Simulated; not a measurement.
# CuS, r2SCAN +U: a self-consistent calculation at fixed positions

Program: an electronic-structure code (development build), plane waves with its own PAW datasets. The cell is a known structure type with other elements put in, at an estimated volume. It was generated, and needn't be a real material.

## Input

Lengths are in Å, energies in eV and positions fractional. Keys for the starting density, mixing and convergence are left out.

```yaml
crystal:
  lattice:
    - [0.0, 2.69470154, 2.69470154]
    - [2.69470154, 0.0, 2.69470154]
    - [2.69470154, 2.69470154, 0.0]
  atoms:
    - { symbol: Cu, position: [0.0, 0.0, 0.0], spin: 1.0 }
    - { symbol: S, position: [0.25, 0.25, 0.25] }
kpoints:
  mp_grid: { grid: [6, 6, 6], shift: [0.0, 0.0, 0.0] }
magnetization:
  spin_polarized: true
scf:
  occupations: { method: fermi_dirac, width: 0.0424 }
hamiltonian:
  pseudopotentials: { kind: paw }
  xc: r2scan
  hubbard:
    projectors: all-electron-ortho-atomic
    sites: [{ species: Cu, l: d, u_eff: 5.5 }]
basis:
  ecutwfc: 500
```

## Result

- Free energy: -7536.5527 eV per cell, -3768.2763 eV per atom (its zero depends on the PAW datasets)
- Energy extrapolated to zero smearing: -7536.5456 eV per cell
- Valence electrons: 25
- k-points at the start of the run: 16
- Spin: collinear, with every site's spin moment under 0.01 μB

Electrons near each atom are the smooth valence density's integral over a sphere (radii in Å: Cu 1.40, S 1.32). The spheres may overlap, only waves up to 11 Å⁻¹ are summed, and the values aren't ionic charges.

| Atom | Electrons |
|---|---|
| Cu 1 | 18.65 |
| S 2 | 5.27 |

Eigenvalues of the Hubbard occupation matrices (spin up; spin down):

- Cu 1 3d: 0.96 0.96 0.96 0.99 0.99; 0.96 0.96 0.96 0.99 0.99

Long-wave Fourier components of the smooth valence density, as its integral over the cell times exp(-iG·r), in electrons:

| h k l | d, Å | Re | Im |
|---|---|---|---|
| 0 0 1 | 3.112 | 14.8 | -2.72 |
| 0 1 0 | 3.112 | 14.8 | -2.72 |
| 1 0 0 | 3.112 | 14.8 | -2.72 |
| 1 1 1 | 3.112 | 14.8 | 2.72 |
| 0 1 1 | 2.695 | 11.8 | 0.00 |
| 1 0 1 | 2.695 | 11.8 | 0.00 |
| 1 1 0 | 2.695 | 11.8 | 0.00 |
| 0 1 -1 | 1.905 | 11.6 | 0.00 |
| 1 0 -1 | 1.905 | 11.6 | 0.00 |
| 1 1 2 | 1.905 | 11.6 | 0.00 |
| 1 2 1 | 1.905 | 11.6 | 0.00 |
| 1 -1 0 | 1.905 | 11.6 | 0.00 |
| 2 1 1 | 1.905 | 11.6 | 0.00 |
| 0 1 2 | 1.625 | 9.45 | 0.12 |

This state isn't known to be the ground state.
